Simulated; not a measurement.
# Cs4Na2V2Cl12, a composed functional: a self-consistent calculation at fixed positions

Program: an electronic-structure code (development build), plane waves with its own PAW datasets. The cell is a crystal's, with a point defect. It was generated, and needn't be a real material.

## Input

Lengths are in Å, energies in eV and positions fractional. Keys for the starting density, mixing and convergence are left out.

```yaml
crystal:
  lattice:
    - [-5.288969, 10.549761, 5.288309]
    - [5.292741, -0.009519, 5.311119]
    - [5.280048, 5.268833, 0.003173]
  atoms:
    - { symbol: Cs, position: [0.122591, 0.377812, 0.244048] }
    - { symbol: Cs, position: [0.622644, 0.895738, 0.240825] }
    - { symbol: Cs, position: [0.379119, 0.131558, 0.726007] }
    - { symbol: Cs, position: [0.870283, 0.637832, 0.751949] }
    - { symbol: Na, position: [0.250566, 0.743866, 0.499671] }
    - { symbol: Na, position: [0.746775, 0.2571, 0.491127] }
    - { symbol: V, position: [0.003519, 0.998341, 0.001769] }
    - { symbol: Cl, position: [0.5052, 0.48984, 0.996515] }
    - { symbol: Cl, position: [0.112454, 0.878895, 0.772392] }
    - { symbol: Cl, position: [0.621185, 0.405125, 0.753626] }
    - { symbol: V, position: [0.384136, 0.617021, 0.768081] }
    - { symbol: Cl, position: [0.883845, 0.116839, 0.7678] }
    - { symbol: Cl, position: [0.382907, 0.622209, 0.236485] }
    - { symbol: Cl, position: [0.882315, 0.109849, 0.233772] }
    - { symbol: Cl, position: [0.114103, 0.890695, 0.22286] }
    - { symbol: Cl, position: [0.615231, 0.374002, 0.234418] }
    - { symbol: Cl, position: [0.392527, 0.147188, 0.231585] }
    - { symbol: Cl, position: [0.886687, 0.646287, 0.229657] }
    - { symbol: Cl, position: [0.11356, 0.345956, 0.779078] }
    - { symbol: Cl, position: [0.623166, 0.840329, 0.767779] }
kpoints:
  mp_grid: { grid: [2, 3, 3], shift: [0.5, 0.5, 0.5] }
magnetization:
  spin_polarized: false
scf:
  occupations: { method: gaussian, width: 0.0644 }
  lower_state_search: "off"
hamiltonian:
  pseudopotentials: { kind: paw }
  xc: { exchange: b88, correlation: pbe }
basis:
  ecutwfc: 420
```

## Result

- Free energy: -44607.1961 eV per cell, -2230.3598 eV per atom (its zero depends on the PAW datasets)
- Energy extrapolated to zero smearing: -44607.1488 eV per cell
- Valence electrons: 164
- k-points at the start of the run: 9
- Spin: not polarised

Electrons near each atom are the smooth valence density's integral over a sphere (radii in Å: Cs 1.40, Na 1.40, V 1.40, Cl 1.28). The spheres may overlap, only waves up to 11 Å⁻¹ are summed, and the values aren't ionic charges.

| Atom | Electrons |
|---|---|
| Cs 1 | 6.69 |
| Cs 2 | 6.69 |
| Cs 3 | 6.69 |
| Cs 4 | 6.69 |
| Na 5 | 8.27 |
| Na 6 | 8.23 |
| V 7 | 11.95 |
| Cl 8 | 6.18 |
| Cl 9 | 6.22 |
| Cl 10 | 6.20 |
| V 11 | 11.60 |
| Cl 12 | 6.21 |
| Cl 13 | 6.17 |
| Cl 14 | 6.21 |
| Cl 15 | 6.24 |
| Cl 16 | 6.24 |
| Cl 17 | 6.18 |
| Cl 18 | 6.21 |
| Cl 19 | 6.22 |
| Cl 20 | 6.18 |

Long-wave Fourier components of the smooth valence density, as the integral over the cell of the density times exp(-iG·r), in electrons:

| h k l | d, Å | Re | Im |
|---|---|---|---|
| 1 0 0 | 12.203 | 1.29 | -2.59 |
| 0 1 0 | 6.400 | 1.50 | 3.65 |
| 0 1 1 | 6.375 | -0.09 | -4.40 |
| 1 0 1 | 6.363 | 10.4 | -4.20 |
| 1 -1 0 | 6.119 | 9.37 | 4.04 |
| 1 1 1 | 6.104 | 10.4 | 4.59 |
| 2 0 0 | 6.101 | 10.4 | 3.97 |
| 0 0 1 | 6.099 | 9.56 | 4.57 |
| 1 1 0 | 5.304 | 36.2 | 0.98 |
| 1 -1 -1 | 5.285 | 36.2 | -3.22 |
| 2 0 1 | 5.274 | 26.3 | -2.35 |
| 2 -1 0 | 4.854 | 10.7 | -2.86 |
| 1 0 -1 | 4.851 | 3.74 | 3.05 |
| 2 1 1 | 4.850 | 6.99 | -3.90 |

This state isn't known to be the ground state.
